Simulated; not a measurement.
# Rb2Br2, PBE: a self-consistent calculation at fixed positions

Program: an electronic-structure code (development build), plane waves with its own PAW datasets. The cell is strained, with displaced atoms. It was generated, and needn't be a real material.

## Input

Lengths are in Å, energies in eV and positions fractional. Keys for the starting density, mixing and convergence are left out.

```yaml
crystal:
  lattice:
    - [-3.466384, -0.049718, 3.414888]
    - [3.397769, 0.014904, 3.346273]
    - [0.064622, 6.816625, -0.034814]
  atoms:
    - { symbol: Rb, position: [0.973208, 0.990346, 0.030527] }
    - { symbol: Rb, position: [0.468274, 0.43839, 0.51511] }
    - { symbol: Br, position: [0.965971, 0.968269, 0.480187] }
    - { symbol: Br, position: [0.515468, 0.587613, 0.023904] }
kpoints:
  mp_grid: { grid: [4, 4, 3], shift: [0.0, 0.5, 0.0] }
magnetization:
  spin_polarized: false
scf:
  occupations: { method: gaussian, width: 0.0246 }
  lower_state_search: "off"
hamiltonian:
  pseudopotentials: { kind: paw }
  xc: pbe
basis:
  ecutwfc: 420
```

## Result

- Free energy: -12107.7076 eV per cell, -3026.9269 eV per atom (its zero depends on the PAW datasets)
- Energy extrapolated to zero smearing: -12107.7076 eV per cell
- Valence electrons: 32
- k-points at the start of the run: 24
- Spin: not polarised

Electrons near each atom are the smooth valence density's integral over a sphere (radii in Å: Rb 1.40, Br 1.40). The spheres may overlap, only waves up to 11 Å⁻¹ are summed, and the values aren't ionic charges.

| Atom | Electrons |
|---|---|
| Rb 1 | 7.50 |
| Rb 2 | 7.46 |
| Br 3 | 6.12 |
| Br 4 | 6.13 |

Long-wave Fourier components of the smooth valence density, as its integral over the cell times exp(-iG·r), in electrons:

| h k l | d, Å | Re | Im |
|---|---|---|---|
| 0 0 1 | 6.816 | -0.11 | -2.39 |
| 1 0 0 | 4.865 | -0.05 | 1.42 |
| 0 1 0 | 4.768 | 1.13 | 1.71 |
| 1 0 -1 | 3.998 | 1.81 | 2.96 |
| 1 0 1 | 3.922 | 2.74 | 0.07 |
| 0 1 1 | 3.918 | 3.35 | 2.27 |
| 0 1 -1 | 3.896 | 1.97 | 5.26 |
| 1 -1 0 | 3.431 | 16.6 | 1.28 |
| 0 0 2 | 3.408 | 16.2 | -2.90 |
| 1 1 0 | 3.380 | 14.8 | 2.99 |
| 1 -1 -1 | 3.088 | -0.69 | 3.74 |
| 1 -1 1 | 3.042 | 0.06 | 1.32 |
| 1 1 -1 | 3.040 | 0.36 | -3.23 |
| 1 1 1 | 3.016 | 0.02 | -5.42 |

This state isn't known to be the ground state.
